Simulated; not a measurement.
# Ru2AlNb, a composed functional: a self-consistent calculation at fixed positions

Program: an electronic-structure code (development build), plane waves with its own PAW datasets. The cell is strained, with displaced atoms. It was generated, and needn't be a real material.

## Input

Lengths are in Å, energies in eV and positions fractional. Keys for the starting density, mixing and convergence are left out.

```yaml
crystal:
  lattice:
    - [-0.101773, 3.038341, 3.10589]
    - [2.848691, -0.017873, 3.021989]
    - [2.8199, 2.925649, 0.010919]
  atoms:
    - { symbol: Ru, position: [0.287778, 0.20513, 0.19406], spin: 2.0 }
    - { symbol: Ru, position: [0.768371, 0.787531, 0.693428], spin: 2.0 }
    - { symbol: Al, position: [0.001739, 0.937919, 0.025786] }
    - { symbol: Nb, position: [0.506542, 0.484643, 0.445497], spin: 1.0 }
kpoints:
  mp_grid: { grid: [3, 3, 3], shift: [0, 0, 0] }
magnetization:
  spin_polarized: true
scf:
  occupations: { method: fermi_dirac }
hamiltonian:
  pseudopotentials: { kind: paw }
  xc:
    exchange: pbe
    correlation: pbe
    exx: [{ coeff: 0.193, omega: 0.762 }, { coeff: 0.077 }]
basis:
  ecutwfc: 420
```

## Result

The hybrid ran on the mesh above. Its free energy and density were then corrected to a 5×5×5 mesh, by adding the change that a PBE run showed between the two meshes.

- Free energy: -16852.6529 eV per cell, -4213.1632 eV per atom (its zero depends on the PAW datasets)
- Valence electrons: 48
- k-points at the start of the run: 14
- Spin: collinear, with every site's spin moment under 0.01 μB

Electrons near each atom are the smooth valence density's integral over a sphere (radii in Å: Ru 1.40, Al 1.40, Nb 1.40). The spheres may overlap, only waves up to 11 Å⁻¹ are summed, and the values aren't ionic charges.

| Atom | Electrons |
|---|---|
| Ru 1 | 15.76 |
| Ru 2 | 15.83 |
| Al 3 | 3.06 |
| Nb 4 | 11.95 |

Long-wave Fourier components of the smooth valence density, as the integral over the cell of the density times exp(-iG·r), in electrons:

| h k l | d, Å | Re | Im |
|---|---|---|---|
| 1 0 0 | 3.551 | -8.36 | 0.56 |
| 0 1 0 | 3.424 | -1.32 | -0.27 |
| 1 1 1 | 3.389 | -10.4 | -3.66 |
| 0 0 1 | 3.376 | -6.43 | -2.75 |
| 1 1 0 | 3.057 | -11.7 | 3.65 |
| 1 0 1 | 2.988 | -12.0 | -1.52 |
| 0 1 1 | 2.882 | -10.5 | -3.80 |
| 2 1 1 | 2.170 | 17.0 | 1.79 |
| 1 0 -1 | 2.122 | 14.7 | -7.96 |
| 1 -1 0 | 2.121 | 15.7 | -2.91 |
| 0 1 -1 | 2.105 | 15.2 | -4.92 |
| 1 2 1 | 2.073 | 14.0 | 4.21 |
| 1 1 2 | 2.030 | 12.5 | 8.63 |
| 2 1 0 | 1.865 | -4.69 | 0.36 |

This state isn't known to be the ground state.
